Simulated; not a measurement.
# V2O4, PBE +U: a self-consistent calculation at fixed positions

Program: an electronic-structure code (development build), plane waves with its own PAW datasets. The cell is a known structure type with other elements put in, at an estimated volume. It was generated, and needn't be a real material.

## Input

Lengths are in Å, energies in eV and positions fractional. Keys for the starting density, mixing and convergence are left out.

```yaml
crystal:
  lattice:
    - [4.63366312, 0.0, 0.0]
    - [0.0, 4.63366312, 0.0]
    - [0.0, 0.0, 3.04594622]
  atoms:
    - { symbol: V, position: [0.0, 0.0, 0.0], spin: 1.0 }
    - { symbol: V, position: [0.5, 0.5, 0.5], spin: 1.0 }
    - { symbol: O, position: [0.304, 0.304, 0.0] }
    - { symbol: O, position: [0.696, 0.696, 0.0] }
    - { symbol: O, position: [0.804, 0.196, 0.5] }
    - { symbol: O, position: [0.196, 0.804, 0.5] }
kpoints:
  mp_grid: { grid: [4, 4, 6], shift: [0.0, 0.0, 0.0] }
magnetization:
  spin_polarized: true
scf:
  occupations: { method: fermi_dirac }
hamiltonian:
  pseudopotentials: { kind: paw }
  xc: pbe
  hubbard:
    projectors: all-electron-ortho-atomic
    sites: [{ species: V, l: d, u_eff: 1.87 }]
basis:
  ecutwfc: 420
```

## Result

- Free energy: -8094.9267 eV per cell, -1349.1545 eV per atom (its zero depends on the PAW datasets)
- Energy extrapolated to zero smearing: -8094.9158 eV per cell
- Valence electrons: 50
- k-points at the start of the run: 24
- Spin: collinear
- Total spin moment of the cell: about 2.0 μB

Electrons near each atom are the smooth valence density's integral over a sphere (radii in Å: V 1.40, O 0.95). The spheres may overlap, only waves up to 11 Å⁻¹ are summed, and the values aren't ionic charges. The spin moments are the program's own, from other spheres that don't overlap.

| Atom | Electrons | Spin moment, μB |
|---|---|---|
| V 1 | 12.73 | 0.92 |
| V 2 | 12.73 | 0.92 |
| O 3 | 5.69 | -0.07 |
| O 4 | 5.69 | -0.07 |
| O 5 | 5.69 | -0.07 |
| O 6 | 5.69 | -0.07 |

Long-wave Fourier components of the smooth valence density, as its integral over the cell times exp(-iG·r), in electrons:

| h k l | d, Å | Re | Im |
|---|---|---|---|
| 1 1 0 | 3.276 | 19.3 | 0.00 |
| 1 -1 0 | 3.276 | 19.3 | 0.00 |
| 0 1 1 | 2.545 | 9.04 | 0.00 |
| 0 1 -1 | 2.545 | 9.04 | 0.00 |
| 1 0 1 | 2.545 | 9.04 | 0.00 |
| 1 0 -1 | 2.545 | 9.04 | 0.00 |
| 0 2 0 | 2.317 | 2.06 | 0.00 |
| 2 0 0 | 2.317 | 2.06 | 0.00 |
| 1 1 1 | 2.231 | -12.2 | 0.00 |
| 1 1 -1 | 2.231 | -12.2 | 0.00 |
| 1 -1 1 | 2.231 | 12.2 | 0.00 |
| 1 -1 -1 | 2.231 | 12.2 | 0.00 |
| 1 2 0 | 2.072 | 7.65 | 0.00 |
| 1 -2 0 | 2.072 | -7.65 | 0.00 |

This state isn't known to be the ground state.
